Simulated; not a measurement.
# Sn8Ru2Li2, revPBE: a self-consistent calculation at fixed positions

Program: an electronic-structure code (development build), plane waves with its own PAW datasets. The cell is strained, with displaced atoms. It was generated, and needn't be a real material.

## Input

Lengths are in Å, energies in eV and positions fractional. Keys for the starting density, mixing and convergence are left out.

```yaml
crystal:
  lattice:
    - [-0.136286, 6.849713, -0.079819]
    - [6.174957, -0.136286, 0.124819]
    - [2.91413, 3.42399, -5.698275]
  atoms:
    - { symbol: Sn, position: [0.720246, 0.506192, 0.235955] }
    - { symbol: Sn, position: [0.527171, 0.045802, 0.26169] }
    - { symbol: Sn, position: [0.028068, 0.265955, 0.248189] }
    - { symbol: Sn, position: [0.206573, 0.666851, 0.270676] }
    - { symbol: Sn, position: [0.805759, 0.303528, 0.734528] }
    - { symbol: Sn, position: [0.996553, 0.811396, 0.697227] }
    - { symbol: Sn, position: [0.507332, 0.995414, 0.727482] }
    - { symbol: Sn, position: [0.275122, 0.499618, 0.745496] }
    - { symbol: Ru, position: [0.261894, 0.236486, 0.494057] }
    - { symbol: Ru, position: [0.722276, 0.718864, 0.51714] }
    - { symbol: Li, position: [0.007404, 0.03491, 0.000362] }
    - { symbol: Li, position: [0.526864, 0.49299, 0.975952] }
kpoints:
  mp_grid: { grid: [3, 3, 3], shift: [0.5, 0.5, 0.0] }
magnetization:
  spin_polarized: false
scf:
  occupations: { method: fermi_dirac }
  lower_state_search: "off"
hamiltonian:
  pseudopotentials: { kind: paw }
  xc: revpbe
basis:
  ecutwfc: 420
```

## Result

- Free energy: -60420.4736 eV per cell, -5035.0395 eV per atom (its zero depends on the PAW datasets)
- Energy extrapolated to zero smearing: -60420.3840 eV per cell
- Valence electrons: 150
- k-points at the start of the run: 14
- Spin: not polarised

Electrons near each atom are the smooth valence density's integral over a sphere (radii in Å: Sn 1.40, Ru 1.40, Li 1.40). The spheres may overlap, only waves up to 11 Å⁻¹ are summed, and the values aren't ionic charges.

| Atom | Electrons |
|---|---|
| Sn 1 | 12.37 |
| Sn 2 | 12.37 |
| Sn 3 | 12.41 |
| Sn 4 | 12.33 |
| Sn 5 | 12.39 |
| Sn 6 | 12.37 |
| Sn 7 | 12.29 |
| Sn 8 | 12.36 |
| Ru 9 | 15.33 |
| Ru 10 | 15.13 |
| Li 11 | 2.82 |
| Li 12 | 3.05 |

Long-wave Fourier components of the smooth valence density, as its integral over the cell times exp(-iG·r), in electrons:

| h k l | d, Å | Re | Im |
|---|---|---|---|
| 1 0 1 | 5.930 | -0.64 | 2.03 |
| 1 0 0 | 5.816 | -0.27 | 0.54 |
| 0 0 1 | 5.716 | -30.8 | 0.73 |
| 0 1 0 | 5.516 | -8.46 | -5.06 |
| 0 1 1 | 5.344 | -7.81 | 2.77 |
| 1 -1 0 | 4.679 | -3.40 | 0.93 |
| 1 1 1 | 4.490 | 6.78 | 4.44 |
| 1 -1 1 | 3.701 | -16.0 | 6.60 |
| 1 1 0 | 3.554 | -17.8 | -0.27 |
| 1 -1 -1 | 3.545 | -14.6 | 0.46 |
| 1 1 2 | 3.509 | -16.4 | -6.33 |
| 2 0 1 | 3.422 | -0.48 | 1.70 |
| 1 0 2 | 3.361 | 4.47 | -4.72 |
| 1 0 -1 | 3.299 | 2.63 | 1.51 |

This state isn't known to be the ground state.
